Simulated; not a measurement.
# Hg2Cs4Se4, r2SCAN: a self-consistent calculation at fixed positions

Program: an electronic-structure code (development build), plane waves with its own PAW datasets. The cell matches entry 4349600 of the Crystallography Open Database, at 1.012 times its volume per atom.

## Input

Lengths are in Å, energies in eV and positions fractional. Keys for the starting density, mixing and convergence are left out.

```yaml
crystal:
  lattice:
    - [8.21846155, 0.0, 0.0]
    - [0.0, 10.37255819, 0.0]
    - [0.0, 0.0, 4.73051791]
  atoms:
    - { symbol: Hg, position: [0.5, 0.5, 0.0] }
    - { symbol: Hg, position: [0.0, 0.0, 0.0] }
    - { symbol: Cs, position: [0.39222, 0.83311, 0.5] }
    - { symbol: Cs, position: [0.60778, 0.16689, 0.5] }
    - { symbol: Cs, position: [0.89222, 0.66689, 0.5] }
    - { symbol: Cs, position: [0.10778, 0.33311, 0.5] }
    - { symbol: Se, position: [0.23025, 0.59445, 0.0] }
    - { symbol: Se, position: [0.76975, 0.40555, 0.0] }
    - { symbol: Se, position: [0.73025, 0.90555, 0.0] }
    - { symbol: Se, position: [0.26975, 0.09445, 0.0] }
kpoints:
  mp_grid: { grid: [3, 2, 4], shift: [0.5, 0.0, 0.5] }
magnetization:
  spin_polarized: false
scf:
  occupations: { method: methfessel_paxton, width: 0.0309 }
hamiltonian:
  pseudopotentials: { kind: paw }
  xc: r2scan
basis:
  ecutwfc: 500
```

## Result

- Free energy: -72322.3343 eV per cell, -7232.2334 eV per atom (its zero depends on the PAW datasets)
- Energy extrapolated to zero smearing: -72322.3343 eV per cell
- Valence electrons: 140
- k-points at the start of the run: 8
- Spin: not polarised

Electrons near each atom are the smooth valence density's integral over a sphere (radii in Å: Hg 1.40, Cs 1.40, Se 1.40). The spheres may overlap, only waves up to 11 Å⁻¹ are summed, and the values aren't ionic charges.

| Atom | Electrons |
|---|---|
| Hg 1 | 18.68 |
| Hg 2 | 18.68 |
| Cs 3 | 6.71 |
| Cs 4 | 6.71 |
| Cs 5 | 6.71 |
| Cs 6 | 6.71 |
| Se 7 | 15.06 |
| Se 8 | 15.06 |
| Se 9 | 15.06 |
| Se 10 | 15.06 |

Long-wave Fourier components of the smooth valence density, as its integral over the cell times exp(-iG·r), in electrons:

| h k l | d, Å | Re | Im |
|---|---|---|---|
| 1 1 0 | 6.442 | 18.9 | 0.00 |
| 1 -1 0 | 6.442 | 18.9 | 0.00 |
| 0 2 0 | 5.186 | 42.8 | 0.00 |
| 0 0 1 | 4.731 | 65.0 | 0.00 |
| 1 2 0 | 4.386 | -38.0 | 0.00 |
| 1 -2 0 | 4.386 | 38.0 | 0.00 |
| 2 0 0 | 4.109 | -16.1 | 0.00 |
| 2 1 0 | 3.820 | -8.35 | 0.00 |
| 2 -1 0 | 3.820 | 8.35 | 0.00 |
| 1 1 1 | 3.813 | 31.1 | 0.00 |
| 1 1 -1 | 3.813 | 31.1 | 0.00 |
| 1 -1 1 | 3.813 | 31.1 | 0.00 |
| 1 -1 -1 | 3.813 | 31.1 | 0.00 |
| 0 2 1 | 3.495 | 53.6 | 0.00 |

This state isn't known to be the ground state.
